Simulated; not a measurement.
# O6Sm2H6, a composed functional: a self-consistent calculation at fixed positions

Program: an electronic-structure code (development build), plane waves with its own PAW datasets. The cell is a known structure type with other elements put in, at an estimated volume. It was generated, and needn't be a real material.

## Input

Lengths are in Å, energies in eV and positions fractional. Keys for the starting density, mixing and convergence are left out.

```yaml
crystal:
  lattice:
    - [6.42296169, 0.0, 0.0]
    - [-3.21148135, 5.56245299, 0.0]
    - [0.0, 0.0, 3.64200177]
  atoms:
    - { symbol: O, position: [0.3951, 0.3112, 0.25] }
    - { symbol: O, position: [0.0839, 0.3951, 0.75] }
    - { symbol: O, position: [0.6888, 0.0839, 0.25] }
    - { symbol: O, position: [0.6049, 0.6888, 0.75] }
    - { symbol: O, position: [0.9161, 0.6049, 0.25] }
    - { symbol: O, position: [0.3112, 0.9161, 0.75] }
    - { symbol: Sm, position: [0.33333, 0.66667, 0.25] }
    - { symbol: Sm, position: [0.66666, 0.33333, 0.75] }
    - { symbol: H, position: [0.277054, 0.135931, 0.25] }
    - { symbol: H, position: [0.141123, 0.277054, 0.75] }
    - { symbol: H, position: [0.864069, 0.141123, 0.25] }
    - { symbol: H, position: [0.722946, 0.864069, 0.75] }
    - { symbol: H, position: [0.858877, 0.722946, 0.25] }
    - { symbol: H, position: [0.135931, 0.858877, 0.75] }
kpoints:
  mp_grid: { grid: [3, 3, 5], shift: [0.0, 0.0, 0.5] }
magnetization:
  spin_polarized: false
scf:
  occupations: { method: methfessel_paxton, width: 0.0147 }
  lower_state_search: "off"
hamiltonian:
  pseudopotentials: { kind: paw }
  xc: { exchange: { pbe: 0.89, slater: 0.11 }, correlation: pbe }
basis:
  ecutwfc: 420
```

## Result

- Free energy: -19916.9084 eV per cell, -1422.6363 eV per atom (its zero depends on the PAW datasets)
- Energy extrapolated to zero smearing: -19916.9081 eV per cell
- Valence electrons: 74
- k-points at the start of the run: 9
- Spin: not polarised

Electrons near each atom are the smooth valence density's integral over a sphere (radii in Å: O 0.95, Sm 1.40, H 0.66). The spheres may overlap, only waves up to 11 Å⁻¹ are summed, and the values aren't ionic charges.

| Atom | Electrons |
|---|---|
| O 1 | 5.81 |
| O 2 | 5.81 |
| O 3 | 5.81 |
| O 4 | 5.81 |
| O 5 | 5.81 |
| O 6 | 5.81 |
| Sm 7 | 13.61 |
| Sm 8 | 13.61 |
| H 9 | 0.99 |
| H 10 | 0.99 |
| H 11 | 0.99 |
| H 12 | 0.99 |
| H 13 | 0.99 |
| H 14 | 0.99 |

Long-wave Fourier components of the smooth valence density, as its integral over the cell times exp(-iG·r), in electrons:

| h k l | d, Å | Re | Im |
|---|---|---|---|
| 0 1 0 | 5.562 | -14.6 | 0.00 |
| 1 0 0 | 5.562 | -14.6 | 0.00 |
| 1 -1 0 | 5.562 | -14.6 | 0.00 |
| 1 1 0 | 3.212 | 6.96 | 0.00 |
| 1 -2 0 | 3.212 | 6.96 | 0.00 |
| 2 -1 0 | 3.212 | 6.96 | 0.00 |
| 0 1 1 | 3.047 | 7.12 | 0.00 |
| 0 1 -1 | 3.047 | -7.12 | 0.00 |
| 1 0 1 | 3.047 | -7.12 | 0.00 |
| 1 0 -1 | 3.047 | 7.12 | 0.00 |
| 1 -1 1 | 3.047 | 7.12 | 0.00 |
| 1 -1 -1 | 3.047 | -7.12 | 0.00 |
| 0 2 0 | 2.781 | -9.23 | 0.00 |
| 2 0 0 | 2.781 | -9.23 | 0.00 |

This state isn't known to be the ground state.
